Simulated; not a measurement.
# Cd2F4, PBEsol: a self-consistent calculation at fixed positions

Program: an electronic-structure code (development build), plane waves with its own PAW datasets. The cell is strained, with displaced atoms. It was generated, and needn't be a real material.

## Input

Lengths are in Å, energies in eV and positions fractional. Keys for the starting density, mixing and convergence are left out.

```yaml
crystal:
  lattice:
    - [-2.754529, -0.018422, 2.78652]
    - [2.746887, 0.001132, 2.778878]
    - [0.019554, 5.531599, -0.01729]
  atoms:
    - { symbol: Cd, position: [0.026004, 0.98379, 0.00392] }
    - { symbol: Cd, position: [0.497471, 0.490587, 0.496712] }
    - { symbol: F, position: [0.001968, 0.556335, 0.240841] }
    - { symbol: F, position: [0.449052, 0.98383, 0.760556] }
    - { symbol: F, position: [0.008127, 0.472716, 0.723355] }
    - { symbol: F, position: [0.520737, 0.95942, 0.255536] }
kpoints:
  mp_grid: { grid: [5, 5, 3], shift: [0.0, 0.0, 0.5] }
magnetization:
  spin_polarized: false
scf:
  occupations: { method: gaussian, width: 0.0434 }
  lower_state_search: "off"
hamiltonian:
  pseudopotentials: { kind: paw }
  xc: pbesol
basis:
  ecutwfc: 420
```

## Result

- Free energy: -19571.1789 eV per cell, -3261.8631 eV per atom (its zero depends on the PAW datasets)
- Energy extrapolated to zero smearing: -19571.1789 eV per cell
- Valence electrons: 68
- k-points at the start of the run: 38
- Spin: not polarised

Electrons near each atom are the smooth valence density's integral over a sphere (radii in Å: Cd 1.40, F 0.96). The spheres may overlap, only waves up to 11 Å⁻¹ are summed, and the values aren't ionic charges.

| Atom | Electrons |
|---|---|
| Cd 1 | 18.55 |
| Cd 2 | 18.46 |
| F 3 | 6.68 |
| F 4 | 6.67 |
| F 5 | 6.65 |
| F 6 | 6.66 |

Long-wave Fourier components of the smooth valence density, as its integral over the cell times exp(-iG·r), in electrons:

| h k l | d, Å | Re | Im |
|---|---|---|---|
| 0 0 1 | 5.531 | -0.52 | -0.86 |
| 1 0 0 | 3.918 | 0.16 | -4.29 |
| 0 1 0 | 3.907 | 0.19 | 3.91 |
| 1 0 -1 | 3.211 | 24.4 | -2.27 |
| 0 1 1 | 3.192 | 32.4 | 2.40 |
| 0 1 -1 | 3.190 | 24.8 | 2.61 |
| 1 0 1 | 3.183 | 29.6 | -2.01 |
| 1 1 0 | 2.783 | 5.32 | -1.39 |
| 0 0 2 | 2.766 | 4.82 | -1.37 |
| 1 -1 0 | 2.751 | 4.91 | -3.64 |
| 1 1 -1 | 2.492 | -3.29 | -1.16 |
| 1 1 1 | 2.480 | 4.11 | -1.87 |
| 1 -1 -1 | 2.470 | -0.14 | -2.09 |
| 1 -1 1 | 2.456 | 0.07 | -3.76 |

This state isn't known to be the ground state.
